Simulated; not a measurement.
# Ti2Cl4, PBE: a self-consistent calculation at fixed positions

Program: an electronic-structure code (development build), plane waves with its own PAW datasets. The cell is a known structure type with other elements put in, at an estimated volume. It was generated, and needn't be a real material.

## Input

Lengths are in Å, energies in eV and positions fractional. Keys for the starting density, mixing and convergence are left out.

```yaml
crystal:
  lattice:
    - [5.88894937, 0.0, 0.0]
    - [0.0, 5.88894937, 0.0]
    - [0.0, 0.0, 3.87111074]
  atoms:
    - { symbol: Ti, position: [0.0, 0.0, 0.0], spin: 1.0 }
    - { symbol: Ti, position: [0.5, 0.5, 0.5], spin: -1.0 }
    - { symbol: Cl, position: [0.304, 0.304, 0.0] }
    - { symbol: Cl, position: [0.696, 0.696, 0.0] }
    - { symbol: Cl, position: [0.804, 0.196, 0.5] }
    - { symbol: Cl, position: [0.196, 0.804, 0.5] }
kpoints:
  mp_grid: { grid: [3, 3, 5], shift: [0.5, 0.5, 0.0] }
magnetization:
  spin_polarized: true
scf:
  occupations: { method: fermi_dirac }
hamiltonian:
  pseudopotentials: { kind: paw }
  xc: pbe
basis:
  ecutwfc: 420
```

## Result

- Free energy: -9325.4966 eV per cell, -1554.2494 eV per atom (its zero depends on the PAW datasets)
- Energy extrapolated to zero smearing: -9325.4143 eV per cell
- Valence electrons: 52
- k-points at the start of the run: 12
- Spin: collinear
- Total spin moment of the cell: about -4.0 μB

Electrons near each atom are the smooth valence density's integral over a sphere (radii in Å: Ti 1.40, Cl 1.28). The spheres may overlap, only waves up to 11 Å⁻¹ are summed, and the values aren't ionic charges. The spin moments are the program's own, from other spheres that don't overlap.

| Atom | Electrons | Spin moment, μB |
|---|---|---|
| Ti 1 | 10.78 | -1.51 |
| Ti 2 | 10.78 | -1.51 |
| Cl 3 | 6.28 | 0.00 |
| Cl 4 | 6.28 | 0.00 |
| Cl 5 | 6.28 | 0.00 |
| Cl 6 | 6.28 | 0.00 |

Long-wave Fourier components of the smooth valence density, as its integral over the cell times exp(-iG·r), in electrons:

| h k l | d, Å | Re | Im |
|---|---|---|---|
| 1 1 0 | 4.164 | 19.9 | 0.00 |
| 1 -1 0 | 4.164 | 19.9 | 0.00 |
| 0 1 1 | 3.235 | 10.2 | 0.00 |
| 0 1 -1 | 3.235 | 10.2 | 0.00 |
| 1 0 1 | 3.235 | 10.2 | 0.00 |
| 1 0 -1 | 3.235 | 10.2 | 0.00 |
| 0 2 0 | 2.945 | 3.93 | 0.00 |
| 2 0 0 | 2.945 | 3.93 | 0.00 |
| 1 1 1 | 2.835 | -11.5 | 0.00 |
| 1 1 -1 | 2.835 | -11.5 | 0.00 |
| 1 -1 1 | 2.835 | 11.5 | 0.00 |
| 1 -1 -1 | 2.835 | 11.5 | 0.00 |
| 1 2 0 | 2.634 | 6.75 | 0.00 |
| 1 -2 0 | 2.634 | -6.75 | 0.00 |

This state isn't known to be the ground state.
